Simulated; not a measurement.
# Gd2V2O8, PBE: a self-consistent calculation at fixed positions

Program: an electronic-structure code (development build), plane waves with its own PAW datasets. The cell matches entry 4341676 of the Crystallography Open Database, at 1.000 times its volume per atom.

## Input

Lengths are in Å, energies in eV and positions fractional. Keys for the starting density, mixing and convergence are left out.

```yaml
crystal:
  lattice:
    - [-3.6115, 3.6115, 3.1868]
    - [3.6115, -3.6115, 3.1868]
    - [3.6115, 3.6115, -3.1868]
  atoms:
    - { symbol: Gd, position: [0.0, 0.0, 0.0] }
    - { symbol: Gd, position: [0.75, 0.25, 0.5] }
    - { symbol: V, position: [0.5, 0.5, 0.0] }
    - { symbol: V, position: [0.25, 0.75, 0.5] }
    - { symbol: O, position: [0.5057, 0.3521, 0.1536] }
    - { symbol: O, position: [0.1021, 0.4485, 0.3464] }
    - { symbol: O, position: [0.1985, 0.3521, 0.8464] }
    - { symbol: O, position: [0.1021, 0.7557, 0.6536] }
    - { symbol: O, position: [0.2443, 0.8979, 0.3464] }
    - { symbol: O, position: [0.6479, 0.4943, 0.8464] }
    - { symbol: O, position: [0.5515, 0.8979, 0.6536] }
    - { symbol: O, position: [0.6479, 0.8015, 0.1536] }
kpoints:
  mp_grid: { grid: [4, 4, 4], shift: [0.5, 0.5, 0.5] }
magnetization:
  spin_polarized: false
scf:
  occupations: { method: fermi_dirac }
  lower_state_search: "off"
hamiltonian:
  pseudopotentials: { kind: paw }
  xc: pbe
basis:
  ecutwfc: 420
```

## Result

- Free energy: -29011.3491 eV per cell, -2417.6124 eV per atom (its zero depends on the PAW datasets)
- Energy extrapolated to zero smearing: -29010.4811 eV per cell
- Valence electrons: 110
- k-points at the start of the run: 11
- Spin: not polarised

Electrons near each atom are the smooth valence density's integral over a sphere (radii in Å: Gd 1.40, V 1.40, O 0.95). The spheres may overlap, only waves up to 11 Å⁻¹ are summed, and the values aren't ionic charges.

| Atom | Electrons |
|---|---|
| Gd 1 | 15.62 |
| Gd 2 | 15.62 |
| V 3 | 19.87 |
| V 4 | 19.87 |
| O 5 | 6.11 |
| O 6 | 6.11 |
| O 7 | 6.11 |
| O 8 | 6.11 |
| O 9 | 6.11 |
| O 10 | 6.11 |
| O 11 | 6.11 |
| O 12 | 6.11 |

Long-wave Fourier components of the smooth valence density, as its integral over the cell times exp(-iG·r), in electrons:

| h k l | d, Å | Re | Im |
|---|---|---|---|
| 1 0 -1 | 4.779 | -3.09 | 3.09 |
| 0 1 0 | 4.779 | -3.09 | 3.09 |
| 0 1 -1 | 4.779 | -3.09 | -3.09 |
| 1 0 0 | 4.779 | -3.09 | -3.09 |
| 1 -1 -1 | 3.611 | 55.4 | 0.00 |
| 1 -1 1 | 3.611 | 55.4 | 0.00 |
| 2 -1 -1 | 2.881 | -5.58 | -5.58 |
| 0 1 1 | 2.881 | -5.58 | -5.58 |
| 0 1 -2 | 2.881 | -5.58 | 5.58 |
| 1 0 1 | 2.881 | -5.58 | 5.58 |
| 1 0 -2 | 2.881 | -5.58 | -5.58 |
| 1 -2 0 | 2.881 | -5.58 | 5.58 |
| 1 -2 1 | 2.881 | -5.58 | -5.58 |
| 2 -1 0 | 2.881 | -5.58 | 5.58 |

This state isn't known to be the ground state.
